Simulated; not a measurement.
# SnRb2I6, a composed functional: a self-consistent calculation at fixed positions

Program: an electronic-structure code (development build), plane waves with its own PAW datasets. The cell matches entry 1010052 of the Crystallography Open Database, at 1.047 times its volume per atom.

## Input

Lengths are in Å, energies in eV and positions fractional. Keys for the starting density, mixing and convergence are left out.

```yaml
crystal:
  lattice:
    - [0.0, 5.889052, 5.889052]
    - [5.889052, 0.0, 5.889052]
    - [5.889052, 5.889052, 0.0]
  atoms:
    - { symbol: Sn, position: [0.0, 0.0, 0.0] }
    - { symbol: Rb, position: [0.25, 0.25, 0.25] }
    - { symbol: Rb, position: [0.75, 0.75, 0.75] }
    - { symbol: I, position: [0.755, 0.245, 0.245] }
    - { symbol: I, position: [0.245, 0.755, 0.245] }
    - { symbol: I, position: [0.245, 0.755, 0.755] }
    - { symbol: I, position: [0.755, 0.245, 0.755] }
    - { symbol: I, position: [0.245, 0.245, 0.755] }
    - { symbol: I, position: [0.755, 0.755, 0.245] }
kpoints:
  mp_grid: { grid: [3, 3, 3], shift: [0.0, 0.0, 0.0] }
magnetization:
  spin_polarized: false
scf:
  occupations: { method: cold, width: 0.0301 }
  lower_state_search: "off"
hamiltonian:
  pseudopotentials: { kind: paw }
  xc: { exchange: { pbe: 0.1, slater: 0.9 }, correlation: lyp }
basis:
  ecutwfc: 420
```

## Result

- Free energy: -56006.1865 eV per cell, -6222.9096 eV per atom (its zero depends on the PAW datasets)
- Energy extrapolated to zero smearing: -56006.1867 eV per cell
- Valence electrons: 134
- k-points at the start of the run: 4
- Spin: not polarised

Electrons near each atom are the smooth valence density's integral over a sphere (radii in Å: Sn 1.40, Rb 1.40, I 1.40). The spheres may overlap, only waves up to 11 Å⁻¹ are summed, and the values aren't ionic charges.

| Atom | Electrons |
|---|---|
| Sn 1 | 12.11 |
| Rb 2 | 7.40 |
| Rb 3 | 7.40 |
| I 4 | 15.05 |
| I 5 | 15.05 |
| I 6 | 15.05 |
| I 7 | 15.05 |
| I 8 | 15.05 |
| I 9 | 15.05 |

Long-wave Fourier components of the smooth valence density, as its integral over the cell times exp(-iG·r), in electrons:

| h k l | d, Å | Re | Im |
|---|---|---|---|
| 0 0 1 | 6.800 | 15.1 | 0.00 |
| 0 1 0 | 6.800 | 15.1 | 0.00 |
| 1 0 0 | 6.800 | 15.1 | 0.00 |
| 1 1 1 | 6.800 | 15.1 | 0.00 |
| 0 1 1 | 5.889 | 27.0 | 0.00 |
| 1 0 1 | 5.889 | 27.0 | 0.00 |
| 1 1 0 | 5.889 | 27.0 | 0.00 |
| 0 1 -1 | 4.164 | -3.97 | 0.00 |
| 1 0 -1 | 4.164 | -3.97 | 0.00 |
| 1 1 2 | 4.164 | -3.97 | 0.00 |
| 1 2 1 | 4.164 | -3.97 | 0.00 |
| 1 -1 0 | 4.164 | -3.97 | 0.00 |
| 2 1 1 | 4.164 | -3.97 | 0.00 |
| 1 1 -1 | 3.551 | 8.43 | 0.00 |

This state isn't known to be the ground state.
